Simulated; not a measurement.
# Bi4Pt6S4, r2SCAN: a self-consistent calculation at fixed positions

Program: an electronic-structure code (development build), plane waves with its own PAW datasets. The cell is strained, with displaced atoms. It was generated, and needn't be a real material.

## Input

Lengths are in Å, energies in eV and positions fractional. Keys for the starting density, mixing and convergence are left out.

```yaml
crystal:
  lattice:
    - [-4.171422, 4.208642, 4.236647]
    - [4.202287, -4.204868, 4.263739]
    - [4.206396, 4.239843, -4.232874]
  atoms:
    - { symbol: Bi, position: [0.50808, 0.020652, 0.512798] }
    - { symbol: Bi, position: [0.975126, 0.969915, 0.004085] }
    - { symbol: Bi, position: [0.000545, 0.492326, 0.495181] }
    - { symbol: Bi, position: [0.495831, 0.510288, 0.004024] }
    - { symbol: Pt, position: [0.254722, 0.548741, 0.342279] }
    - { symbol: Pt, position: [0.735474, 0.933073, 0.23744] }
    - { symbol: Pt, position: [0.296819, 0.2316, 0.499302] }
    - { symbol: Pt, position: [0.20386, 0.747418, 0.973859] }
    - { symbol: Pt, position: [0.534911, 0.275452, 0.243211] }
    - { symbol: Pt, position: [0.978663, 0.224039, 0.791703] }
    - { symbol: S, position: [0.948024, 0.475564, 0.948197] }
    - { symbol: S, position: [0.999843, 0.989657, 0.544761] }
    - { symbol: S, position: [0.527021, 0.541418, 0.55531] }
    - { symbol: S, position: [0.468006, 0.991452, 0.914238] }
kpoints:
  mp_grid: { grid: [3, 3, 3], shift: [0.5, 0.5, 0.5] }
magnetization:
  spin_polarized: false
scf:
  occupations: { method: fermi_dirac }
  lower_state_search: "off"
hamiltonian:
  pseudopotentials: { kind: paw }
  xc: r2scan
basis:
  ecutwfc: 500
```

## Result

- Free energy: -128488.5334 eV per cell, -9177.7524 eV per atom (its zero depends on the PAW datasets)
- Energy extrapolated to zero smearing: -128488.4667 eV per cell
- Valence electrons: 192
- k-points at the start of the run: 14
- Spin: not polarised

Electrons near each atom are the smooth valence density's integral over a sphere (radii in Å: Bi 1.40, Pt 1.40, S 1.32). The spheres may overlap, only waves up to 11 Å⁻¹ are summed, and the values aren't ionic charges.

| Atom | Electrons |
|---|---|
| Bi 1 | 12.85 |
| Bi 2 | 12.77 |
| Bi 3 | 12.86 |
| Bi 4 | 12.80 |
| Pt 5 | 17.31 |
| Pt 6 | 17.15 |
| Pt 7 | 17.32 |
| Pt 8 | 17.26 |
| Pt 9 | 17.03 |
| Pt 10 | 17.80 |
| S 11 | 6.31 |
| S 12 | 5.80 |
| S 13 | 5.92 |
| S 14 | 5.35 |

Long-wave Fourier components of the smooth valence density, as its integral over the cell times exp(-iG·r), in electrons:

| h k l | d, Å | Re | Im |
|---|---|---|---|
| 0 1 0 | 6.000 | 0.92 | -17.7 |
| 1 0 0 | 5.995 | -1.97 | -21.0 |
| 0 1 -1 | 5.990 | 0.14 | 22.4 |
| 0 0 1 | 5.984 | -3.23 | -19.8 |
| 1 0 -1 | 5.956 | 6.39 | -18.6 |
| 1 -1 0 | 5.935 | -0.36 | 18.3 |
| 1 1 -1 | 4.250 | 2.89 | -9.12 |
| 1 -1 1 | 4.224 | 2.18 | -5.98 |
| 1 -1 -1 | 4.204 | 5.87 | 2.44 |
| 1 1 0 | 3.475 | 5.59 | 28.3 |
| 1 0 1 | 3.465 | 14.5 | 32.9 |
| 0 2 -1 | 3.463 | -20.0 | 25.6 |
| 0 1 1 | 3.460 | 11.1 | 25.3 |
| 1 1 -2 | 3.456 | -1.38 | -10.8 |

This state isn't known to be the ground state.
